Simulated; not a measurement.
# S6Tl6B2, r2SCAN: a self-consistent calculation at fixed positions

Program: an electronic-structure code (development build), plane waves with its own PAW datasets. The cell is a known structure type with other elements put in, at an estimated volume. It was generated, and needn't be a real material.

## Input

Lengths are in Å, energies in eV and positions fractional. Keys for the starting density, mixing and convergence are left out.

```yaml
crystal:
  lattice:
    - [5.471309, 0.0, 0.0]
    - [0.0, 9.961196, 0.0]
    - [-0.89269, 0.0, 6.699291]
  atoms:
    - { symbol: S, position: [0.6911, 0.25, 0.4512] }
    - { symbol: S, position: [0.3089, 0.75, 0.5488] }
    - { symbol: S, position: [0.2496, 0.0821, 0.1689] }
    - { symbol: S, position: [0.7504, 0.5821, 0.8311] }
    - { symbol: S, position: [0.7504, 0.9179, 0.8311] }
    - { symbol: S, position: [0.2496, 0.4179, 0.1689] }
    - { symbol: Tl, position: [0.7322, 0.5582, 0.3327] }
    - { symbol: Tl, position: [0.2678, 0.0582, 0.6673] }
    - { symbol: Tl, position: [0.2678, 0.4418, 0.6673] }
    - { symbol: Tl, position: [0.7322, 0.9418, 0.3327] }
    - { symbol: Tl, position: [0.8088, 0.25, 0.981] }
    - { symbol: Tl, position: [0.1912, 0.75, 0.019] }
    - { symbol: B, position: [0.399, 0.25, 0.254] }
    - { symbol: B, position: [0.601, 0.75, 0.746] }
kpoints:
  mp_grid: { grid: [4, 2, 3], shift: [0.5, 0.5, 0.0] }
magnetization:
  spin_polarized: false
scf:
  occupations: { method: fermi_dirac, width: 0.0179 }
  lower_state_search: "off"
hamiltonian:
  pseudopotentials: { kind: paw }
  xc: r2scan
basis:
  ecutwfc: 500
```

## Result

- Free energy: -74506.1478 eV per cell, -5321.8677 eV per atom (its zero depends on the PAW datasets)
- Energy extrapolated to zero smearing: -74506.1478 eV per cell
- Valence electrons: 120
- k-points at the start of the run: 6
- Spin: not polarised

Electrons near each atom are the smooth valence density's integral over a sphere (radii in Å: S 1.32, Tl 1.40, B 1.15). The spheres may overlap, only waves up to 11 Å⁻¹ are summed, and the values aren't ionic charges.

| Atom | Electrons |
|---|---|
| S 1 | 5.32 |
| S 2 | 5.32 |
| S 3 | 5.36 |
| S 4 | 5.36 |
| S 5 | 5.36 |
| S 6 | 5.36 |
| Tl 7 | 11.14 |
| Tl 8 | 11.14 |
| Tl 9 | 11.14 |
| Tl 10 | 11.14 |
| Tl 11 | 11.15 |
| Tl 12 | 11.15 |
| B 13 | 2.88 |
| B 14 | 2.88 |

Long-wave Fourier components of the smooth valence density, as the integral over the cell of the density times exp(-iG·r), in electrons:

| h k l | d, Å | Re | Im |
|---|---|---|---|
| 0 0 1 | 6.699 | 0.04 | 0.00 |
| 0 1 1 | 5.559 | -0.23 | 0.00 |
| 0 1 -1 | 5.559 | 0.23 | 0.00 |
| 1 0 0 | 5.423 | -4.16 | 0.00 |
| 0 2 0 | 4.981 | 5.78 | 0.00 |
| 1 1 0 | 4.763 | 1.36 | 0.00 |
| 1 -1 0 | 4.763 | -1.36 | 0.00 |
| 1 0 -1 | 4.517 | -3.95 | 0.00 |
| 1 1 -1 | 4.114 | 8.94 | 0.00 |
| 1 -1 -1 | 4.114 | -8.94 | 0.00 |
| 0 2 1 | 3.997 | -19.3 | 0.00 |
| 0 2 -1 | 3.997 | -19.3 | 0.00 |
| 1 0 1 | 3.967 | 25.9 | 0.00 |
| 1 1 1 | 3.685 | 14.4 | 0.00 |

This state isn't known to be the ground state.
